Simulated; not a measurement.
# Zn4HgP2, PBE: a self-consistent calculation at fixed positions

Program: an electronic-structure code (development build), plane waves with its own PAW datasets. The cell is a known structure type with other elements put in, at an estimated volume. It was generated, and needn't be a real material.

## Input

Lengths are in Å, energies in eV and positions fractional. Keys for the starting density, mixing and convergence are left out.

```yaml
crystal:
  lattice:
    - [4.708669, 0.0, 0.0]
    - [-2.354335, 4.077832, 0.0]
    - [0.0, -2.718551, 7.975336]
  atoms:
    - { symbol: Zn, position: [0.2075, 0.415, 0.6225] }
    - { symbol: Zn, position: [0.7925, 0.585, 0.3775] }
    - { symbol: Hg, position: [0.0, 0.0, 0.0] }
    - { symbol: P, position: [0.0933, 0.1866, 0.2799] }
    - { symbol: P, position: [0.9067, 0.8134, 0.7201] }
    - { symbol: Zn, position: [0.4019, 0.8038, 0.2057] }
    - { symbol: Zn, position: [0.5981, 0.1962, 0.7943] }
kpoints:
  mp_grid: { grid: [5, 5, 3], shift: [0.0, 0.0, 0.5] }
magnetization:
  spin_polarized: false
scf:
  occupations: { method: fermi_dirac }
  lower_state_search: "off"
hamiltonian:
  pseudopotentials: { kind: paw }
  xc: pbe
basis:
  ecutwfc: 420
```

## Result

- Free energy: -28598.0373 eV per cell, -4085.4339 eV per atom (its zero depends on the PAW datasets)
- Energy extrapolated to zero smearing: -28597.9835 eV per cell
- Valence electrons: 78
- k-points at the start of the run: 24
- Spin: not polarised

Electrons near each atom are the smooth valence density's integral over a sphere (radii in Å: Zn 1.40, Hg 1.40, P 1.39). The spheres may overlap, only waves up to 11 Å⁻¹ are summed, and the values aren't ionic charges.

| Atom | Electrons |
|---|---|
| Zn 1 | 10.97 |
| Zn 2 | 10.97 |
| Hg 3 | 18.91 |
| P 4 | 4.57 |
| P 5 | 4.57 |
| Zn 6 | 10.99 |
| Zn 7 | 10.99 |

Long-wave Fourier components of the smooth valence density, as its integral over the cell times exp(-iG·r), in electrons:

| h k l | d, Å | Re | Im |
|---|---|---|---|
| 0 0 1 | 7.975 | 6.93 | 0.00 |
| 0 1 -1 | 4.020 | 9.18 | 0.00 |
| 1 0 0 | 4.020 | 9.18 | 0.00 |
| 1 -1 0 | 4.020 | 9.18 | 0.00 |
| 0 0 2 | 3.988 | -5.82 | 0.00 |
| 0 1 0 | 3.860 | 6.84 | 0.00 |
| 1 -1 1 | 3.860 | 6.83 | 0.00 |
| 1 0 -1 | 3.860 | 6.83 | 0.00 |
| 0 1 -2 | 3.369 | 5.21 | 0.00 |
| 1 0 1 | 3.369 | 5.21 | 0.00 |
| 1 -1 -1 | 3.369 | 5.21 | 0.00 |
| 0 1 1 | 3.104 | 42.9 | 0.00 |
| 1 0 -2 | 3.104 | 42.9 | 0.00 |
| 1 -1 2 | 3.104 | 42.9 | 0.00 |

This state isn't known to be the ground state.
